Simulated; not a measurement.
# V2O2Cl2, PBE +U: a self-consistent calculation at fixed positions

Program: an electronic-structure code (development build), plane waves with its own PAW datasets. The cell is a slab in vacuum. It was generated, and needn't be a real material.

## Input

Lengths are in Å, energies in eV and positions fractional. Keys for the starting density, mixing and convergence are left out.

```yaml
crystal:
  lattice:
    - [7.745542, 0.0, 0.0]
    - [-0.060316, -3.524883, 0.0]
    - [0.0, 0.0, 16.472805]
  atoms:
    - { symbol: V, position: [0.078257, 0.514605, 0.051768] }
    - { symbol: V, position: [0.942926, 0.007855, 0.163556] }
    - { symbol: O, position: [0.946222, 0.008672, 0.055554] }
    - { symbol: O, position: [0.065289, 0.492829, 0.161906] }
    - { symbol: Cl, position: [0.317213, 0.992024, 0.053258] }
    - { symbol: Cl, position: [0.71455, 0.473864, 0.16819] }
kpoints:
  mp_grid: { grid: [3, 5, 1], shift: [0.0, 0.5, 0.0] }
magnetization:
  spin_polarized: true
scf:
  occupations: { method: fermi_dirac }
hamiltonian:
  pseudopotentials: { kind: paw }
  xc: pbe
  hubbard: { projectors: atomic, sites: [{ species: V, l: d, u_eff: 4.96 }] }
basis:
  ecutwfc: 420
```

## Result

- Free energy: -9114.2380 eV per cell, -1519.0397 eV per atom (its zero depends on the PAW datasets)
- Energy extrapolated to zero smearing: -9114.2380 eV per cell
- Valence electrons: 52
- k-points at the start of the run: 8
- Spin: collinear
- Total spin moment of the cell: about 4.0 μB

Electrons near each atom are the smooth valence density's integral over a sphere (radii in Å: V 1.40, O 0.95, Cl 1.28). The spheres may overlap, only waves up to 11 Å⁻¹ are summed, and the values aren't ionic charges. The spin moments are the program's own, from other spheres that don't overlap.

| Atom | Electrons | Spin moment, μB |
|---|---|---|
| V 1 | 12.47 | 1.54 |
| V 2 | 12.72 | 1.45 |
| O 3 | 5.76 | -0.12 |
| O 4 | 5.76 | -0.13 |
| Cl 5 | 6.21 | -0.04 |
| Cl 6 | 6.23 | -0.04 |

Long-wave Fourier components of the smooth valence density, as its integral over the cell times exp(-iG·r), in electrons:

| h k l | d, Å | Re | Im |
|---|---|---|---|
| 0 0 1 | 16.473 | 37.2 | -30.3 |
| 0 0 2 | 8.236 | 7.55 | -36.4 |
| 1 0 0 | 7.744 | 28.0 | -1.39 |
| 1 0 1 | 7.008 | 23.8 | -21.6 |
| 1 0 -1 | 7.008 | 16.1 | 12.0 |
| 1 0 2 | 5.642 | 4.49 | -31.1 |
| 1 0 -2 | 5.642 | 2.48 | 9.99 |
| 0 0 3 | 5.491 | -10.3 | -19.9 |
| 1 0 3 | 4.479 | -13.5 | -22.1 |
| 1 0 -3 | 4.479 | -0.41 | 0.49 |
| 0 0 4 | 4.118 | -6.43 | -2.83 |
| 2 0 0 | 3.872 | 12.4 | -0.69 |
| 2 0 1 | 3.769 | 9.25 | -8.24 |
| 2 0 -1 | 3.769 | 9.05 | 6.48 |

This state isn't known to be the ground state.
